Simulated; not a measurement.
# Sc4Sn2Ni4, PBE: a self-consistent calculation at fixed positions

Program: an electronic-structure code (development build), plane waves with its own PAW datasets. The cell is strained, with displaced atoms. It was generated, and needn't be a real material.

## Input

Lengths are in Å, energies in eV and positions fractional. Keys for the starting density, mixing and convergence are left out.

```yaml
crystal:
  lattice:
    - [6.86829, 0.046704, -0.025065]
    - [0.046704, 6.912711, -0.02623]
    - [-0.011944, -0.0125, 3.29429]
  atoms:
    - { symbol: Sc, position: [0.198948, 0.674279, 0.46993] }
    - { symbol: Sc, position: [0.315028, 0.185335, 0.509266] }
    - { symbol: Sc, position: [0.826064, 0.346167, 0.523392] }
    - { symbol: Sc, position: [0.67997, 0.856047, 0.532313] }
    - { symbol: Sn, position: [0.997838, 0.0343, 0.953106] }
    - { symbol: Sn, position: [0.493641, 0.476286, 0.039725] }
    - { symbol: Ni, position: [0.37604, 0.870545, 0.967148] }
    - { symbol: Ni, position: [0.116131, 0.381482, 0.93464] }
    - { symbol: Ni, position: [0.614104, 0.124698, 0.048984] }
    - { symbol: Ni, position: [0.903241, 0.633473, 0.029578] }
kpoints:
  mp_grid: { grid: [3, 3, 6], shift: [0.5, 0.5, 0.5] }
magnetization:
  spin_polarized: false
scf:
  occupations: { method: fermi_dirac }
  lower_state_search: "off"
hamiltonian:
  pseudopotentials: { kind: paw }
  xc: pbe
basis:
  ecutwfc: 420
```

## Result

- Free energy: -43954.9293 eV per cell, -4395.4929 eV per atom (its zero depends on the PAW datasets)
- Energy extrapolated to zero smearing: -43954.8252 eV per cell
- Valence electrons: 144
- k-points at the start of the run: 27
- Spin: not polarised

Electrons near each atom are the smooth valence density's integral over a sphere (radii in Å: Sc 1.40, Sn 1.40, Ni 1.38). The spheres may overlap, only waves up to 11 Å⁻¹ are summed, and the values aren't ionic charges.

| Atom | Electrons |
|---|---|
| Sc 1 | 9.90 |
| Sc 2 | 9.92 |
| Sc 3 | 9.88 |
| Sc 4 | 9.80 |
| Sn 5 | 12.54 |
| Sn 6 | 12.55 |
| Ni 7 | 17.87 |
| Ni 8 | 18.11 |
| Ni 9 | 17.97 |
| Ni 10 | 17.81 |

Long-wave Fourier components of the smooth valence density, as its integral over the cell times exp(-iG·r), in electrons:

| h k l | d, Å | Re | Im |
|---|---|---|---|
| 0 1 0 | 6.912 | -0.42 | -3.69 |
| 1 0 0 | 6.868 | 1.25 | -3.45 |
| 1 1 0 | 4.905 | -17.7 | 3.78 |
| 1 -1 0 | 4.839 | -21.2 | 2.54 |
| 0 2 0 | 3.456 | 2.77 | 1.46 |
| 2 0 0 | 3.434 | 7.92 | 1.58 |
| 0 0 1 | 3.294 | 44.6 | 3.57 |
| 1 2 0 | 3.104 | 15.4 | -2.99 |
| 2 1 0 | 3.092 | -25.2 | -4.08 |
| 1 -2 0 | 3.071 | -15.5 | 9.10 |
| 2 -1 0 | 3.059 | 19.6 | 0.72 |
| 0 1 -1 | 2.982 | -1.88 | -2.18 |
| 1 0 -1 | 2.978 | -5.64 | -8.06 |
| 0 1 1 | 2.965 | 2.10 | 1.70 |

This state isn't known to be the ground state.
